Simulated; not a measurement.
# CuNd, PBE +U: a self-consistent calculation at fixed positions

Program: an electronic-structure code (development build), plane waves with its own PAW datasets. The cell is a known structure type with other elements put in, then strained and with its atoms displaced. It was generated, and needn't be a real material.

## Input

Lengths are in Å, energies in eV and positions fractional. Keys for the starting density, mixing and convergence are left out.

```yaml
crystal:
  lattice:
    - [0.027968, 2.671885, 2.648436]
    - [2.738641, -0.005025, 2.681429]
    - [2.7032, 2.669437, 0.030415]
  symmetry: { detect: false, time_reversal: true }
  atoms:
    - { symbol: Cu, position: [0.525317, 0.473933, 0.511467] }
    - { symbol: Nd, position: [0.000403, 0.998882, 0.036788] }
kpoints:
  mp_grid: { grid: [6, 6, 6], shift: [0.0, 0.0, 0.0] }
magnetization:
  spin_polarized: false
scf:
  occupations: { method: fermi_dirac }
hamiltonian:
  pseudopotentials: { kind: paw }
  xc: pbe
  hubbard:
    projectors: all-electron-ortho-atomic
    sites:
      - { species: Cu, l: d, u_eff: 6.55 }
      - { species: Nd, l: f, u_eff: 7.45 }
basis:
  ecutwfc: 420
```

## Result

- Free energy: -13949.5707 eV per cell, -6974.7853 eV per atom (its zero depends on the PAW datasets)
- Energy extrapolated to zero smearing: -13949.5427 eV per cell
- Valence electrons: 33
- k-points at the start of the run: 112
- Spin: not polarised

Electrons near each atom are the smooth valence density's integral over a sphere (radii in Å: Cu 1.40, Nd 1.40). The spheres may overlap, only waves up to 11 Å⁻¹ are summed, and the values aren't ionic charges.

| Atom | Electrons |
|---|---|
| Cu 1 | 19.00 |
| Nd 2 | 11.95 |

Eigenvalues of the Hubbard occupation matrices (for one spin):

- Cu 1 3d: 0.97 0.97 0.97 0.98 0.98
- Nd 2 4f: 0.00 0.00 0.00 0.00 0.01 0.93 0.94

Long-wave Fourier components of the smooth valence density, as its integral over the cell times exp(-iG·r), in electrons:

| h k l | d, Å | Re | Im |
|---|---|---|---|
| 0 1 0 | 3.118 | -7.70 | -2.38 |
| 1 1 1 | 3.111 | -8.05 | -0.56 |
| 1 0 0 | 3.068 | -7.73 | 2.32 |
| 0 0 1 | 3.064 | -8.07 | -0.51 |
| 0 1 1 | 2.706 | 19.5 | -0.02 |
| 1 0 1 | 2.673 | 19.1 | -4.50 |
| 1 1 0 | 2.649 | 19.4 | 0.09 |
| 1 2 1 | 1.916 | 13.8 | 0.42 |
| 1 -1 0 | 1.905 | 13.2 | -3.49 |
| 1 1 2 | 1.899 | 13.3 | -2.75 |
| 0 1 -1 | 1.883 | 13.2 | 3.18 |
| 2 1 1 | 1.881 | 13.2 | -3.05 |
| 1 0 -1 | 1.871 | 13.4 | -0.32 |
| 0 2 1 | 1.639 | -7.45 | -2.77 |

This state isn't known to be the ground state.
